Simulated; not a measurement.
# Y4Sb4Ni4, r2SCAN +U: a self-consistent calculation at fixed positions

Program: an electronic-structure code (development build), plane waves with its own PAW datasets. The cell is strained, with displaced atoms. It was generated, and needn't be a real material.

## Input

Lengths are in Å, energies in eV and positions fractional. Keys for the starting density, mixing and convergence are left out.

```yaml
crystal:
  lattice:
    - [-6.23698, 0.033193, -0.048856]
    - [0.048856, 0.061347, 6.315798]
    - [3.060869, 6.19052, -3.072124]
  atoms:
    - { symbol: "Y", position: [0.72804, 0.766195, 0.486555] }
    - { symbol: "Y", position: [0.200846, 0.237535, 0.4885] }
    - { symbol: "Y", position: [0.00582, 0.48719, 0.985527] }
    - { symbol: "Y", position: [0.453485, 0.009945, 0.989519] }
    - { symbol: Sb, position: [0.014867, 0.981372, 0.983866] }
    - { symbol: Sb, position: [0.519345, 0.522669, 0.015753] }
    - { symbol: Sb, position: [0.772053, 0.192276, 0.496876] }
    - { symbol: Sb, position: [0.23744, 0.726821, 0.463738] }
    - { symbol: Ni, position: [0.8758, 0.367232, 0.255386] }
    - { symbol: Ni, position: [0.359574, 0.851696, 0.226583] }
    - { symbol: Ni, position: [0.662361, 0.623837, 0.751489] }
    - { symbol: Ni, position: [0.108393, 0.166041, 0.756475] }
kpoints:
  mp_grid: { grid: [3, 3, 3], shift: [0.5, 0.5, 0.5] }
magnetization:
  spin_polarized: false
scf:
  occupations: { method: fermi_dirac }
  lower_state_search: "off"
hamiltonian:
  pseudopotentials: { kind: paw }
  xc: r2scan
  hubbard:
    projectors: all-electron-ortho-atomic
    sites: [{ species: Ni, l: d, u_eff: 3.26 }]
basis:
  ecutwfc: 500
```

## Result

- Free energy: -64818.9170 eV per cell, -5401.5764 eV per atom (its zero depends on the PAW datasets)
- Energy extrapolated to zero smearing: -64818.9029 eV per cell
- Valence electrons: 176
- k-points at the start of the run: 14
- Spin: not polarised

Electrons near each atom are the smooth valence density's integral over a sphere (radii in Å: Y 1.40, Sb 1.40, Ni 1.38). The spheres may overlap, only waves up to 11 Å⁻¹ are summed, and the values aren't ionic charges.

| Atom | Electrons |
|---|---|
| Y 1 | 9.11 |
| Y 2 | 9.09 |
| Y 3 | 9.15 |
| Y 4 | 9.01 |
| Sb 5 | 13.41 |
| Sb 6 | 13.32 |
| Sb 7 | 13.52 |
| Sb 8 | 13.34 |
| Ni 9 | 17.88 |
| Ni 10 | 18.12 |
| Ni 11 | 17.76 |
| Ni 12 | 18.28 |

Eigenvalues of the Hubbard occupation matrices (for one spin):

- Ni 9 3d: 0.90 0.90 0.91 0.92 0.92
- Ni 10 3d: 0.90 0.91 0.91 0.91 0.92
- Ni 11 3d: 0.90 0.91 0.91 0.92 0.92
- Ni 12 3d: 0.89 0.90 0.91 0.92 0.93

Long-wave Fourier components of the smooth valence density, as the integral over the cell of the density times exp(-iG·r), in electrons:

| h k l | d, Å | Re | Im |
|---|---|---|---|
| 0 0 1 | 6.237 | 2.93 | -2.99 |
| 0 1 0 | 5.679 | -0.52 | 1.09 |
| 1 0 0 | 5.602 | 10.1 | 0.41 |
| 0 1 -1 | 5.589 | -8.50 | 3.22 |
| 1 0 -1 | 5.554 | 1.50 | -10.8 |
| 1 -1 0 | 4.472 | -0.17 | 9.41 |
| 1 1 -1 | 4.402 | 0.13 | 4.00 |
| 1 -1 -1 | 3.645 | 12.9 | -70.4 |
| 1 1 0 | 3.634 | 13.9 | -61.0 |
| 1 -1 1 | 3.624 | 14.3 | 46.8 |
| 1 1 -2 | 3.561 | 18.5 | 55.4 |
| 0 1 1 | 3.504 | 3.99 | 3.23 |
| 1 0 1 | 3.477 | -9.99 | -0.02 |
| 1 0 -2 | 3.442 | -2.82 | -12.2 |

This state isn't known to be the ground state. Spin polarisation was switched off, and a magnetic state may lie much lower.
